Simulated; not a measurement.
# F12Sb2Mn, a composed functional: a self-consistent calculation at fixed positions

Program: an electronic-structure code (development build), plane waves with its own PAW datasets. The cell is strained, with displaced atoms. It was generated, and needn't be a real material.

## Input

Lengths are in Å, energies in eV and positions fractional. Keys for the starting density, mixing and convergence are left out.

```yaml
crystal:
  lattice:
    - [5.128747, -0.055903, 0.002031]
    - [2.48371, 4.969717, -0.030131]
    - [0.101751, 2.68093, 8.478725]
  atoms:
    - { symbol: F, position: [0.956856, 0.241434, 0.56432] }
    - { symbol: F, position: [0.051622, 0.754788, 0.434285] }
    - { symbol: F, position: [0.955155, 0.240955, 0.863892] }
    - { symbol: F, position: [0.997702, 0.758869, 0.132149] }
    - { symbol: Sb, position: [0.23096, 0.998605, 0.764084] }
    - { symbol: Sb, position: [0.768018, 0.001509, 0.23845] }
    - { symbol: F, position: [0.529876, 0.78343, 0.931194] }
    - { symbol: F, position: [0.489494, 0.221805, 0.07906] }
    - { symbol: Mn, position: [0.496887, 0.512167, 0.496734] }
    - { symbol: F, position: [0.462343, 0.776695, 0.640053] }
    - { symbol: F, position: [0.545764, 0.219757, 0.371951] }
    - { symbol: F, position: [0.036509, 0.777324, 0.785224] }
    - { symbol: F, position: [0.953778, 0.233293, 0.214275] }
    - { symbol: F, position: [0.38091, 0.24875, 0.684632] }
    - { symbol: F, position: [0.614409, 0.759204, 0.307479] }
kpoints:
  mp_grid: { grid: [4, 4, 2], shift: [0.0, 0.0, 0.5] }
magnetization:
  spin_polarized: false
scf:
  occupations: { method: fermi_dirac, width: 0.0126 }
  lower_state_search: "off"
hamiltonian:
  pseudopotentials: { kind: paw }
  xc: { exchange: r2scan, correlation: pbesol }
basis:
  ecutwfc: 500
```

## Result

- Free energy: -26659.6633 eV per cell, -1777.3109 eV per atom (its zero depends on the PAW datasets)
- Energy extrapolated to zero smearing: -26659.6568 eV per cell
- Valence electrons: 129
- k-points at the start of the run: 16
- Spin: not polarised

Electrons near each atom are the smooth valence density's integral over a sphere (radii in Å: F 0.96, Sb 1.40, Mn 1.40). The spheres may overlap, only waves up to 11 Å⁻¹ are summed, and the values aren't ionic charges.

| Atom | Electrons |
|---|---|
| F 1 | 6.77 |
| F 2 | 6.78 |
| F 3 | 6.76 |
| F 4 | 6.80 |
| Sb 5 | 14.31 |
| Sb 6 | 14.68 |
| F 7 | 6.77 |
| F 8 | 6.85 |
| Mn 9 | 13.99 |
| F 10 | 6.81 |
| F 11 | 6.80 |
| F 12 | 6.78 |
| F 13 | 6.77 |
| F 14 | 6.83 |
| F 15 | 6.86 |

Long-wave Fourier components of the smooth valence density, as the integral over the cell of the density times exp(-iG·r), in electrons:

| h k l | d, Å | Re | Im |
|---|---|---|---|
| 0 0 1 | 8.495 | -14.1 | -0.41 |
| 0 1 1 | 4.813 | 13.9 | 0.36 |
| 0 1 0 | 4.773 | 18.3 | 0.82 |
| 1 0 0 | 4.576 | -6.86 | 2.65 |
| 1 1 0 | 4.459 | 14.7 | -0.01 |
| 1 0 -1 | 4.259 | -18.5 | 1.74 |
| 0 0 2 | 4.248 | -16.1 | 0.00 |
| 1 1 1 | 4.223 | 15.8 | 1.34 |
| 1 0 1 | 3.832 | 41.5 | 2.78 |
| 0 1 2 | 3.776 | -39.6 | 0.75 |
| 1 1 -1 | 3.721 | -41.3 | -0.44 |
| 0 1 -1 | 3.718 | 14.9 | -0.39 |
| 1 1 2 | 3.342 | 15.0 | 2.28 |
| 1 0 -2 | 3.330 | -12.0 | -0.56 |

This state isn't known to be the ground state. Spin polarisation was switched off, and a magnetic state may lie much lower.
